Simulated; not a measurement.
# Ti6C4Al2, a composed functional +U: a self-consistent calculation at fixed positions

Program: an electronic-structure code (development build), plane waves with its own PAW datasets. The cell is strained, with displaced atoms. It was generated, and needn't be a real material.

## Input

Lengths are in Å, energies in eV and positions fractional. Keys for the starting density, mixing and convergence are left out.

```yaml
crystal:
  lattice:
    - [1.54893, 2.599113, -0.013243]
    - [-1.52753, 2.586757, -0.031483]
    - [0.111209, -0.157442, 18.411524]
  atoms:
    - { symbol: Ti, position: [0.009254, 0.962011, 0.002875] }
    - { symbol: Ti, position: [0.010625, 0.990872, 0.50329] }
    - { symbol: C, position: [0.357166, 0.285538, 0.57076] }
    - { symbol: C, position: [0.635131, 0.69925, 0.071416] }
    - { symbol: C, position: [0.33301, 0.308014, 0.93195] }
    - { symbol: C, position: [0.655472, 0.699775, 0.432063] }
    - { symbol: Ti, position: [0.331995, 0.341105, 0.130205] }
    - { symbol: Ti, position: [0.656766, 0.679548, 0.625761] }
    - { symbol: Ti, position: [0.391405, 0.29619, 0.372504] }
    - { symbol: Ti, position: [0.718098, 0.66476, 0.87537] }
    - { symbol: Al, position: [0.951403, 0.015131, 0.256127] }
    - { symbol: Al, position: [0.022763, 0.990015, 0.746653] }
kpoints:
  mp_grid: { grid: [7, 7, 1], shift: [0.5, 0.5, 0.0] }
magnetization:
  spin_polarized: false
scf:
  occupations: { method: fermi_dirac, width: 0.015 }
  lower_state_search: "off"
hamiltonian:
  pseudopotentials: { kind: paw }
  xc:
    exchange: { pbe: { weight: 1.0, kappa: 0.995, mu: 0.1299 } }
    correlation: pbesol
  hubbard:
    projectors: all-electron-ortho-atomic
    sites: [{ species: Ti, l: d, u_eff: 3.76 }]
total_charge: -1
basis:
  ecutwfc: 420
```

## Result

- Free energy: -16873.8146 eV per cell, -1406.1512 eV per atom (its zero depends on the PAW datasets)
- Energy extrapolated to zero smearing: -16873.8129 eV per cell
- Valence electrons: 95
- k-points at the start of the run: 25
- Spin: not polarised

Electrons near each atom are the smooth valence density's integral over a sphere (radii in Å: Ti 1.40, C 1.06, Al 1.40). The spheres may overlap, only waves up to 11 Å⁻¹ are summed, and the values aren't ionic charges.

| Atom | Electrons |
|---|---|
| Ti 1 | 11.67 |
| Ti 2 | 11.70 |
| C 3 | 4.21 |
| C 4 | 4.13 |
| C 5 | 4.14 |
| C 6 | 4.10 |
| Ti 7 | 11.49 |
| Ti 8 | 11.67 |
| Ti 9 | 11.56 |
| Ti 10 | 11.55 |
| Al 11 | 2.26 |
| Al 12 | 2.19 |

Eigenvalues of the Hubbard occupation matrices (for one spin):

- Ti 1 3d: 0.23 0.26 0.27 0.32 0.34
- Ti 2 3d: 0.22 0.25 0.28 0.31 0.36
- Ti 7 3d: 0.21 0.22 0.24 0.36 0.41
- Ti 8 3d: 0.21 0.23 0.24 0.36 0.42
- Ti 9 3d: 0.20 0.23 0.24 0.37 0.42
- Ti 10 3d: 0.20 0.21 0.24 0.36 0.42

Long-wave Fourier components of the smooth valence density, as its integral over the cell times exp(-iG·r), in electrons:

| h k l | d, Å | Re | Im |
|---|---|---|---|
| 0 0 1 | 18.409 | -0.27 | -0.36 |
| 0 0 2 | 9.204 | 26.0 | -0.96 |
| 0 0 3 | 6.136 | 0.15 | 1.13 |
| 0 0 4 | 4.602 | -18.1 | -0.58 |
| 0 0 5 | 3.682 | 0.00 | 1.41 |
| 0 0 6 | 3.068 | 7.12 | -1.26 |
| 1 0 0 | 2.655 | -4.59 | 1.10 |
| 0 1 0 | 2.636 | -0.58 | 1.65 |
| 0 0 7 | 2.630 | 0.34 | -1.46 |
| 1 0 1 | 2.629 | -9.36 | 2.00 |
| 1 0 -1 | 2.627 | 15.4 | -3.22 |
| 0 1 -1 | 2.616 | 11.1 | 2.01 |
| 0 1 1 | 2.603 | -14.9 | 1.29 |
| 1 1 0 | 2.593 | -5.18 | 2.72 |

This state isn't known to be the ground state.
